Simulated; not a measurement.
# Li2SnZn, a composed functional: a self-consistent calculation at fixed positions

Program: an electronic-structure code (development build), plane waves with its own PAW datasets. The cell is strained, with displaced atoms. It was generated, and needn't be a real material.

## Input

Lengths are in Å, energies in eV and positions fractional. Keys for the starting density, mixing and convergence are left out.

```yaml
crystal:
  lattice:
    - [-0.074585, 3.413717, 3.475914]
    - [3.303725, 0.054905, 3.346423]
    - [3.300497, 3.280999, 0.058134]
  atoms:
    - { symbol: Li, position: [0.352586, 0.204443, 0.246042] }
    - { symbol: Li, position: [0.782558, 0.700963, 0.810102] }
    - { symbol: Sn, position: [0.052413, 0.03478, 0.056326] }
    - { symbol: Zn, position: [0.449371, 0.481946, 0.465411] }
kpoints:
  mp_grid: { grid: [3, 3, 3], shift: [0, 0, 0] }
magnetization:
  spin_polarized: false
scf:
  occupations: { method: fermi_dirac }
hamiltonian:
  pseudopotentials: { kind: paw }
  xc:
    exchange: hjs_pbesol
    correlation: pbesol
    exx: { coeff: 0.308, omega: 0.165 }
basis:
  ecutwfc: 420
```

## Result

The hybrid ran on the mesh above. Its free energy and density were then corrected to a 5×5×5 mesh, by adding the change that a PBEsol run showed between the two meshes.

- Free energy: -9681.9680 eV per cell, -2420.4920 eV per atom (its zero depends on the PAW datasets)
- Valence electrons: 32
- k-points at the start of the run: 14
- Spin: not polarised

Electrons near each atom are the smooth valence density's integral over a sphere (radii in Å: Li 1.40, Sn 1.40, Zn 1.40). The spheres may overlap, only waves up to 11 Å⁻¹ are summed, and the values aren't ionic charges.

| Atom | Electrons |
|---|---|
| Li 1 | 2.82 |
| Li 2 | 2.79 |
| Sn 3 | 12.30 |
| Zn 4 | 11.12 |

Long-wave Fourier components of the smooth valence density, as its integral over the cell times exp(-iG·r), in electrons:

| h k l | d, Å | Re | Im |
|---|---|---|---|
| 1 0 0 | 3.994 | -0.43 | -5.91 |
| 1 1 1 | 3.877 | -1.34 | -13.6 |
| 0 1 0 | 3.794 | 0.11 | -3.22 |
| 0 0 1 | 3.788 | 0.80 | -5.59 |
| 1 1 0 | 3.378 | 12.0 | -0.44 |
| 0 1 1 | 3.338 | 12.1 | -2.38 |
| 1 0 1 | 3.315 | 11.3 | 1.20 |
| 2 1 1 | 2.435 | 8.72 | -2.11 |
| 1 0 -1 | 2.399 | 16.6 | 0.16 |
| 1 -1 0 | 2.379 | 15.8 | -1.30 |
| 1 2 1 | 2.351 | 11.2 | -0.69 |
| 1 1 2 | 2.326 | 9.36 | -1.91 |
| 0 1 -1 | 2.303 | 15.9 | 1.49 |
| 2 1 0 | 2.079 | -0.22 | -9.41 |

This state isn't known to be the ground state.
